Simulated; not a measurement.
# Ba6Sn2O2, a composed functional: a self-consistent calculation at fixed positions

Program: an electronic-structure code (development build), plane waves with its own PAW datasets. The cell is strained, with displaced atoms. It was generated, and needn't be a real material.

## Input

Lengths are in Å, energies in eV and positions fractional. Keys for the starting density, mixing and convergence are left out.

```yaml
crystal:
  lattice:
    - [0.013274, 7.847107, 0.068981]
    - [7.922482, 0.013274, 0.011729]
    - [3.959584, 3.881412, -5.566544]
  atoms:
    - { symbol: Ba, position: [0.280034, 0.257142, 0.461561] }
    - { symbol: Ba, position: [0.787761, 0.775891, 0.480916] }
    - { symbol: Ba, position: [0.304926, 0.289202, 0.924621] }
    - { symbol: Ba, position: [0.266463, 0.723182, 0.037349] }
    - { symbol: Ba, position: [0.717793, 0.713327, 0.036303] }
    - { symbol: Ba, position: [0.771429, 0.261686, 0.969656] }
    - { symbol: Sn, position: [0.244227, 0.721115, 0.523257] }
    - { symbol: Sn, position: [0.744829, 0.222337, 0.504373] }
    - { symbol: O, position: [0.000807, 0.016715, 0.009623] }
    - { symbol: O, position: [0.516896, 0.505043, 0.993433] }
kpoints:
  mp_grid: { grid: [2, 2, 2], shift: [0, 0, 0] }
magnetization:
  spin_polarized: false
scf:
  occupations: { method: fermi_dirac }
hamiltonian:
  pseudopotentials: { kind: paw }
  xc:
    exchange: pbe
    correlation: pbe
    exx: [{ coeff: 0.275, omega: 0.858 }, { coeff: 0.034 }]
basis:
  ecutwfc: 420
```

## Result

The hybrid ran on the mesh above. Its free energy and density were then corrected to a 3×3×3 mesh, by adding the change that a PBE run showed between the two meshes.

- Free energy: -48924.7897 eV per cell, -4892.4790 eV per atom (its zero depends on the PAW datasets)
- Valence electrons: 100
- k-points at the start of the run: 8
- Spin: not polarised

Electrons near each atom are the smooth valence density's integral over a sphere (radii in Å: Ba 1.40, Sn 1.40, O 0.95). The spheres may overlap, only waves up to 11 Å⁻¹ are summed, and the values aren't ionic charges.

| Atom | Electrons |
|---|---|
| Ba 1 | 7.37 |
| Ba 2 | 7.37 |
| Ba 3 | 7.37 |
| Ba 4 | 7.37 |
| Ba 5 | 7.38 |
| Ba 6 | 7.38 |
| Sn 7 | 12.19 |
| Sn 8 | 12.17 |
| O 9 | 5.56 |
| O 10 | 5.65 |

Long-wave Fourier components of the smooth valence density, as the integral over the cell of the density times exp(-iG·r), in electrons:

| h k l | d, Å | Re | Im |
|---|---|---|---|
| 1 0 0 | 6.482 | -3.37 | 0.80 |
| 0 1 0 | 6.479 | -4.60 | -0.61 |
| 0 1 1 | 6.461 | -0.12 | -1.10 |
| 1 0 1 | 6.376 | -1.56 | 0.42 |
| 0 0 1 | 5.606 | 0.51 | 0.74 |
| 1 1 1 | 5.584 | 1.31 | -8.29 |
| 1 -1 0 | 5.566 | 1.73 | 3.49 |
| 1 1 0 | 3.985 | 21.8 | 6.11 |
| 1 -1 -1 | 3.970 | 20.1 | 1.77 |
| 0 2 1 | 3.961 | 19.6 | 1.67 |
| 1 -1 1 | 3.929 | 20.1 | -2.90 |
| 1 1 2 | 3.928 | 20.2 | -3.94 |
| 2 0 1 | 3.923 | 20.7 | -1.30 |
| 1 0 -1 | 3.397 | -3.64 | 1.52 |

This state isn't known to be the ground state.
